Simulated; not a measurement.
# Fe2Sb4, LDA with spin-orbit coupling: a self-consistent calculation at fixed positions

Program: an electronic-structure code (development build), plane waves with its own PAW datasets. The cell is a known structure type with other elements put in, at an estimated volume. It was generated, and needn't be a real material.

## Input

Lengths are in Å, energies in eV and positions fractional. Keys for the starting density, mixing and convergence are left out.

```yaml
crystal:
  lattice:
    - [3.22404571, 3.22404571, 6.44809143]
    - [6.44809143, 3.22404571, 3.22404571]
    - [3.22404571, 6.44809143, 3.22404571]
  atoms:
    - { symbol: Fe, position: [0.0, 0.0, 0.0], spin: 4, spin_axis: [0.40825, 0.8165, 0.40825] }
    - { symbol: Fe, position: [0.5, 0.5, 0.5], spin: 4, spin_axis: [0.40825, 0.8165, 0.40825] }
    - { symbol: Sb, position: [0.125, 0.125, 0.125] }
    - { symbol: Sb, position: [0.625, 0.625, 0.625] }
    - { symbol: Sb, position: [0.375, 0.375, 0.375] }
    - { symbol: Sb, position: [0.875, 0.875, 0.875] }
kpoints:
  mp_grid: { grid: [5, 5, 5], shift: [0.5, 0.5, 0.5] }
magnetization:
  noncollinear: true
  spin_orbit: true
scf:
  occupations: { method: methfessel_paxton, width: 0.0386 }
hamiltonian:
  pseudopotentials: { kind: paw_fr }
  xc: lda
basis:
  ecutwfc: 420
```

## Result

- Free energy: -34191.6429 eV per cell, -5698.6071 eV per atom (its zero depends on the PAW datasets)
- Energy extrapolated to zero smearing: -34191.6426 eV per cell
- Valence electrons: 92
- k-points at the start of the run: 39
- Spin: spinor wavefunctions
- Total spin moment of the cell: about (0.0, 0.1, 0.0) μB

Electrons near each atom are the smooth valence density's integral over a sphere (radii in Å: Fe 1.40, Sb 1.40). The spheres may overlap, only waves up to 11 Å⁻¹ are summed, and the values aren't ionic charges. The spin moments are the program's own, under a smooth weight round each atom that overlaps its neighbours', so an atom can show some of a neighbour's spin and they needn't add up to the total.

| Atom | Electrons | Spin moment (x, y, z), μB |
|---|---|---|
| Fe 1 | 15.62 | 0.02, 0.05, 0.02 |
| Fe 2 | 15.62 | 0.02, 0.05, 0.02 |
| Sb 3 | 13.08 | 0.00, 0.00, 0.00 |
| Sb 4 | 13.08 | 0.00, 0.00, 0.00 |
| Sb 5 | 13.08 | 0.00, 0.00, 0.00 |
| Sb 6 | 13.08 | 0.00, 0.00, 0.00 |

Long-wave Fourier components of the smooth valence density, as its integral over the cell times exp(-iG·r), in electrons:

| h k l | d, Å | Re | Im |
|---|---|---|---|
| 0 1 1 | 3.723 | 25.6 | 0.00 |
| 1 0 1 | 3.723 | 25.6 | 0.00 |
| 1 1 0 | 3.723 | 25.6 | 0.00 |
| 2 2 2 | 3.723 | 25.6 | 0.00 |
| 1 2 1 | 3.224 | -13.6 | 0.00 |
| 1 1 2 | 3.224 | -13.6 | 0.00 |
| 2 1 1 | 3.224 | -13.6 | 0.00 |
| 1 -1 0 | 2.280 | 46.0 | 0.00 |
| 0 1 -1 | 2.280 | 46.0 | 0.00 |
| 1 0 -1 | 2.280 | 46.0 | 0.00 |
| 2 3 3 | 2.280 | 46.0 | 0.00 |
| 3 3 2 | 2.280 | 46.0 | 0.00 |
| 3 2 3 | 2.280 | 46.0 | 0.00 |
| 0 2 0 | 1.944 | 16.1 | 0.00 |

This state isn't known to be the ground state.
